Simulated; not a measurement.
# B2Sr2P4K4, RPBE: a self-consistent calculation at fixed positions

Program: an electronic-structure code (development build), plane waves with its own PAW datasets. The cell is a known structure type with other elements put in, at an estimated volume, with no exact symmetry. It was generated, and needn't be a real material.

## Input

Lengths are in Å, energies in eV and positions fractional. Keys for the starting density, mixing and convergence are left out.

```yaml
crystal:
  lattice:
    - [0.0702116, -0.01603685, 6.34189538]
    - [6.54264452, 0.05893711, 0.07253629]
    - [3.30078532, 7.17994624, -3.15283112]
  atoms:
    - { symbol: B, position: [0.742736, 0.506703, 0.971079] }
    - { symbol: B, position: [0.293612, 0.489082, 0.014124] }
    - { symbol: Sr, position: [0.22967, 0.014823, 0.006281] }
    - { symbol: Sr, position: [0.751536, 0.976789, 0.993009] }
    - { symbol: P, position: [0.582215, 0.603926, 0.192218] }
    - { symbol: P, position: [0.4452, 0.404682, 0.824392] }
    - { symbol: P, position: [0.923619, 0.769588, 0.821686] }
    - { symbol: P, position: [0.0886, 0.205493, 0.188471] }
    - { symbol: K, position: [0.811742, 0.447111, 0.627757] }
    - { symbol: K, position: [0.177139, 0.581695, 0.35181] }
    - { symbol: K, position: [0.655843, 0.057565, 0.357811] }
    - { symbol: K, position: [0.310305, 0.946107, 0.631814] }
kpoints:
  mp_grid: { grid: [3, 3, 3], shift: [0.5, 0.0, 0.0] }
magnetization:
  spin_polarized: true
scf:
  occupations: { method: fermi_dirac }
hamiltonian:
  pseudopotentials: { kind: paw }
  xc: rpbe
basis:
  ecutwfc: 420
```

## Result

- Free energy: -16618.6646 eV per cell, -1384.8887 eV per atom (its zero depends on the PAW datasets)
- Energy extrapolated to zero smearing: -16618.5918 eV per cell
- Valence electrons: 82
- k-points at the start of the run: 14
- Spin: collinear, with every site's spin moment under 0.01 μB

Electrons near each atom are the smooth valence density's integral over a sphere (radii in Å: B 1.15, Sr 1.40, P 1.39, K 1.40). The spheres may overlap, only waves up to 11 Å⁻¹ are summed, and the values aren't ionic charges.

| Atom | Electrons |
|---|---|
| B 1 | 2.32 |
| B 2 | 2.25 |
| Sr 3 | 8.27 |
| Sr 4 | 8.27 |
| P 5 | 4.44 |
| P 6 | 4.51 |
| P 7 | 4.45 |
| P 8 | 4.41 |
| K 9 | 7.89 |
| K 10 | 7.88 |
| K 11 | 7.87 |
| K 12 | 7.87 |

Long-wave Fourier components of the smooth valence density, as its integral over the cell times exp(-iG·r), in electrons:

| h k l | d, Å | Re | Im |
|---|---|---|---|
| 0 0 1 | 7.141 | 8.70 | -1.11 |
| 0 1 1 | 5.988 | 6.18 | -0.91 |
| 0 1 0 | 5.906 | 6.23 | 1.73 |
| 1 0 -1 | 5.807 | 3.02 | -0.31 |
| 1 0 0 | 5.784 | -0.77 | 0.01 |
| 1 1 0 | 4.604 | -0.79 | -0.77 |
| 1 -1 -1 | 4.503 | 1.41 | 0.28 |
| 1 1 1 | 3.885 | 9.87 | 1.77 |
| 0 1 2 | 3.883 | 8.48 | -0.82 |
| 1 1 -1 | 3.854 | -7.51 | 0.55 |
| 1 -1 -2 | 3.837 | 11.5 | 0.71 |
| 1 0 -2 | 3.817 | 2.46 | 1.57 |
| 0 1 -1 | 3.816 | 8.37 | 0.57 |
| 1 0 1 | 3.797 | -1.09 | 0.60 |

This state isn't known to be the ground state.
